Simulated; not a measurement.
# NiO2H, a composed functional: a self-consistent calculation at fixed positions

Program: an electronic-structure code (development build), plane waves with its own PAW datasets. The cell is a crystal's, with a point defect. It was generated, and needn't be a real material.

## Input

Lengths are in Å, energies in eV and positions fractional. Keys for the starting density, mixing and convergence are left out.

```yaml
crystal:
  lattice:
    - [3.125873, -0.019961, 0.009083]
    - [-1.580224, 2.692454, 0.052427]
    - [0.01338, 0.096901, 4.232358]
  atoms:
    - { symbol: Ni, position: [0.05394, 0.98196, 0.001246], spin: 2.0 }
    - { symbol: O, position: [0.337556, 0.673537, 0.179037] }
    - { symbol: O, position: [0.635395, 0.306921, 0.814379] }
    - { symbol: H, position: [0.302408, 0.641631, 0.457682] }
kpoints:
  mp_grid: { grid: [4, 4, 3], shift: [0, 0, 0] }
magnetization:
  spin_polarized: true
scf:
  occupations: { method: fermi_dirac, width: 0.0216 }
hamiltonian:
  pseudopotentials: { kind: paw }
  xc:
    exchange: pbe
    correlation: pbe
    exx: [{ coeff: 0.195, omega: 0.616 }, { coeff: 0.123 }]
basis:
  ecutwfc: 420
```

## Result

The hybrid ran on the mesh above. Its free energy and density were then corrected to a 7×7×4 mesh, by adding the change that a PBE run showed between the two meshes.

- Free energy: -6985.6432 eV per cell, -1746.4108 eV per atom (its zero depends on the PAW datasets)
- Valence electrons: 31
- k-points at the start of the run: 26
- Spin: collinear
- Total spin moment of the cell: about 1.0 μB

Electrons near each atom are the smooth valence density's integral over a sphere (radii in Å: Ni 1.38, O 0.95, H 0.66). The spheres may overlap, only waves up to 11 Å⁻¹ are summed, and the values aren't ionic charges. The spin moments are the program's own, from other spheres that don't overlap.

| Atom | Electrons | Spin moment, μB |
|---|---|---|
| Ni 1 | 18.67 | 0.89 |
| O 2 | 5.78 | 0.03 |
| O 3 | 5.69 | 0.00 |
| H 4 | 0.63 | 0.00 |

Long-wave Fourier components of the smooth valence density, as its integral over the cell times exp(-iG·r), in electrons:

| h k l | d, Å | Re | Im |
|---|---|---|---|
| 0 0 1 | 4.229 | 18.8 | -0.18 |
| 1 -1 0 | 2.716 | 7.15 | -5.35 |
| 1 0 0 | 2.685 | 6.94 | -4.98 |
| 0 1 0 | 2.680 | 9.00 | 1.50 |
| 0 1 1 | 2.311 | 16.5 | 1.44 |
| 1 -1 -1 | 2.303 | 3.41 | -5.38 |
| 1 0 1 | 2.296 | 3.98 | -4.35 |
| 1 -1 1 | 2.268 | 14.7 | -5.11 |
| 1 0 -1 | 2.239 | 14.4 | -3.17 |
| 0 1 -1 | 2.220 | 4.47 | 0.77 |
| 0 0 2 | 2.115 | 6.88 | -0.21 |
| 0 1 2 | 1.697 | 13.0 | 1.33 |
| 1 0 2 | 1.684 | 7.44 | -3.37 |
| 1 -1 -2 | 1.682 | 6.55 | -3.56 |

This state isn't known to be the ground state.
